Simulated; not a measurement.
# Ru2Sb2, PBE: a self-consistent calculation at fixed positions

Program: an electronic-structure code (development build), plane waves with its own PAW datasets. The cell is a known structure type with other elements put in, then strained and with its atoms displaced. It was generated, and needn't be a real material.

## Input

Lengths are in Å, energies in eV and positions fractional. Keys for the starting density, mixing and convergence are left out.

```yaml
crystal:
  lattice:
    - [1.91596, 3.374725, -0.023632]
    - [-1.98226, 3.413003, -0.04053]
    - [0.023535, -0.051595, 5.63273]
  atoms:
    - { symbol: Ru, position: [0.987673, 0.00205, 0.982124] }
    - { symbol: Ru, position: [0.969194, 0.04451, 0.489895] }
    - { symbol: Sb, position: [0.323961, 0.34962, 0.235584] }
    - { symbol: Sb, position: [0.627327, 0.688413, 0.761294] }
kpoints:
  mp_grid: { grid: [5, 5, 3], shift: [0.0, 0.5, 0.5] }
magnetization:
  spin_polarized: false
scf:
  occupations: { method: fermi_dirac }
  lower_state_search: "off"
hamiltonian:
  pseudopotentials: { kind: paw }
  xc: pbe
basis:
  ecutwfc: 420
```

## Result

- Free energy: -24726.2657 eV per cell, -6181.5664 eV per atom (its zero depends on the PAW datasets)
- Energy extrapolated to zero smearing: -24726.2213 eV per cell
- Valence electrons: 62
- k-points at the start of the run: 38
- Spin: not polarised

Electrons near each atom are the smooth valence density's integral over a sphere (radii in Å: Ru 1.40, Sb 1.40). The spheres may overlap, only waves up to 11 Å⁻¹ are summed, and the values aren't ionic charges.

| Atom | Electrons |
|---|---|
| Ru 1 | 15.52 |
| Ru 2 | 15.31 |
| Sb 3 | 13.32 |
| Sb 4 | 13.39 |

Long-wave Fourier components of the smooth valence density, as its integral over the cell times exp(-iG·r), in electrons:

| h k l | d, Å | Re | Im |
|---|---|---|---|
| 0 0 1 | 5.632 | 1.96 | 0.69 |
| 0 1 0 | 3.409 | 11.7 | -1.98 |
| 1 1 0 | 3.393 | 13.0 | -0.52 |
| 1 0 0 | 3.352 | 10.0 | 1.16 |
| 0 1 -1 | 2.938 | 14.8 | 0.20 |
| 1 1 -1 | 2.930 | -16.1 | 0.58 |
| 0 1 1 | 2.895 | -15.3 | 4.70 |
| 1 1 1 | 2.883 | 14.6 | 2.52 |
| 1 0 -1 | 2.883 | 13.0 | 0.31 |
| 1 0 1 | 2.878 | -14.3 | -2.99 |
| 0 0 2 | 2.816 | 1.41 | 2.91 |
| 0 1 -2 | 2.189 | 20.6 | -5.37 |
| 1 1 -2 | 2.187 | 16.7 | -2.42 |
| 1 0 -2 | 2.158 | 21.9 | 0.68 |

This state isn't known to be the ground state.
